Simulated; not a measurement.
# GaNi, a composed functional: a self-consistent calculation at fixed positions

Program: an electronic-structure code (development build), plane waves with its own PAW datasets. The cell is a known structure type with other elements put in, at an estimated volume. It was generated, and needn't be a real material.

## Input

Lengths are in Å, energies in eV and positions fractional. Keys for the starting density, mixing and convergence are left out.

```yaml
crystal:
  lattice:
    - [2.83983807, 0.0, 0.0]
    - [0.0, 2.83983807, 0.0]
    - [0.0, 0.0, 2.83983807]
  atoms:
    - { symbol: Ga, position: [0.5, 0.5, 0.5] }
    - { symbol: Ni, position: [0.0, 0.0, 0.0], spin: 2.0 }
kpoints:
  mp_grid: { grid: [4, 4, 4], shift: [0, 0, 0] }
magnetization:
  spin_polarized: true
scf:
  occupations: { method: fermi_dirac }
hamiltonian:
  pseudopotentials: { kind: paw }
  xc: { exchange: pbe, correlation: pbe, exx: { coeff: 0.123 } }
basis:
  ecutwfc: 420
```

## Result

The hybrid ran on the mesh above. Its free energy and density were then corrected to a 6×6×6 mesh, by adding the change that a PBE run showed between the two meshes.

- Free energy: -9622.7274 eV per cell, -4811.3637 eV per atom (its zero depends on the PAW datasets)
- Valence electrons: 31
- k-points at the start of the run: 10
- Spin: collinear, with every site's spin moment under 0.01 μB

Electrons near each atom are the smooth valence density's integral over a sphere (radii in Å: Ga 1.40, Ni 1.38). The spheres may overlap, only waves up to 11 Å⁻¹ are summed, and the values aren't ionic charges.

| Atom | Electrons |
|---|---|
| Ga 1 | 12.45 |
| Ni 2 | 18.04 |

Long-wave Fourier components of the smooth valence density, as its integral over the cell times exp(-iG·r), in electrons:

| h k l | d, Å | Re | Im |
|---|---|---|---|
| 0 0 1 | 2.840 | 4.51 | 0.00 |
| 0 1 0 | 2.840 | 4.51 | 0.00 |
| 1 0 0 | 2.840 | 4.51 | 0.00 |
| 0 1 1 | 2.008 | 17.5 | 0.00 |
| 0 1 -1 | 2.008 | 17.5 | 0.00 |
| 1 0 1 | 2.008 | 17.5 | 0.00 |
| 1 0 -1 | 2.008 | 17.5 | 0.00 |
| 1 1 0 | 2.008 | 17.5 | 0.00 |
| 1 -1 0 | 2.008 | 17.5 | 0.00 |
| 1 1 1 | 1.640 | 2.83 | 0.00 |
| 1 1 -1 | 1.640 | 2.83 | 0.00 |
| 1 -1 1 | 1.640 | 2.83 | 0.00 |
| 1 -1 -1 | 1.640 | 2.83 | 0.00 |
| 0 0 2 | 1.420 | 12.4 | 0.00 |

This state isn't known to be the ground state.
